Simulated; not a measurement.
# SCl6LiCs2, RPBE: a self-consistent calculation at fixed positions

Program: an electronic-structure code (development build), plane waves with its own PAW datasets. The cell is a slab in vacuum. It was generated, and needn't be a real material.

## Input

Lengths are in Å, energies in eV and positions fractional. Keys for the starting density, mixing and convergence are left out.

```yaml
crystal:
  lattice:
    - [7.435508, 0.0, 0.0]
    - [0.418078, 7.529749, 0.0]
    - [0.0, 0.0, 19.67156565]
  atoms:
    - { symbol: S, position: [0.359087, 0.664337, 0.56712087] }
    - { symbol: Cl, position: [0.868006, 0.142962, 0.43790866] }
    - { symbol: Cl, position: [0.604602, 0.414225, 0.56623558] }
    - { symbol: Cl, position: [0.370568, 0.634674, 0.43209576] }
    - { symbol: Cl, position: [0.11211, 0.900597, 0.56624276] }
    - { symbol: Cl, position: [0.608142, 0.907427, 0.56790425] }
    - { symbol: Cl, position: [0.114131, 0.407972, 0.56732995] }
    - { symbol: Li, position: [0.858742, 0.157335, 0.56693205] }
    - { symbol: Cs, position: [0.37541, 0.137854, 0.43315223] }
    - { symbol: Cs, position: [0.874547, 0.638246, 0.43948521] }
kpoints:
  mp_grid: { grid: [3, 3, 1], shift: [0.5, 0.5, 0.0] }
magnetization:
  spin_polarized: false
scf:
  occupations: { method: fermi_dirac, width: 0.0294 }
  lower_state_search: "off"
hamiltonian:
  pseudopotentials: { kind: paw }
  xc: rpbe
efield:
  axis: 3
  dipole_correction: true
basis:
  ecutwfc: 420
```

## Result

- Free energy: -18981.1533 eV per cell, -1898.1153 eV per atom (its zero depends on the PAW datasets)
- Energy extrapolated to zero smearing: -18981.1330 eV per cell
- Valence electrons: 69
- k-points at the start of the run: 5
- Spin: not polarised

Electrons near each atom are the smooth valence density's integral over a sphere (radii in Å: S 1.32, Cl 1.28, Li 1.40, Cs 1.40). The spheres may overlap, only waves up to 11 Å⁻¹ are summed, and the values aren't ionic charges.

| Atom | Electrons |
|---|---|
| S 1 | 4.67 |
| Cl 2 | 6.19 |
| Cl 3 | 6.11 |
| Cl 4 | 6.12 |
| Cl 5 | 6.11 |
| Cl 6 | 6.08 |
| Cl 7 | 6.08 |
| Li 8 | 2.39 |
| Cs 9 | 6.69 |
| Cs 10 | 6.69 |

Long-wave Fourier components of the smooth valence density, as its integral over the cell times exp(-iG·r), in electrons:

| h k l | d, Å | Re | Im |
|---|---|---|---|
| 0 0 1 | 19.672 | -62.0 | 2.72 |
| 0 0 2 | 9.836 | 43.2 | -4.76 |
| 0 1 0 | 7.530 | -1.77 | 2.45 |
| 1 0 0 | 7.424 | -2.01 | -2.21 |
| 0 1 1 | 7.032 | 0.30 | -2.76 |
| 0 1 -1 | 7.032 | 2.85 | -1.56 |
| 1 0 1 | 6.946 | 2.34 | 1.31 |
| 1 0 -1 | 6.946 | 0.91 | 2.32 |
| 0 0 3 | 6.557 | -18.8 | 5.67 |
| 0 1 2 | 5.979 | 1.04 | 2.40 |
| 0 1 -2 | 5.979 | -3.20 | 0.44 |
| 1 0 2 | 5.926 | -1.93 | 0.12 |
| 1 0 -2 | 5.926 | 0.62 | -1.70 |
| 1 1 0 | 5.439 | 6.00 | -0.23 |

This state isn't known to be the ground state.
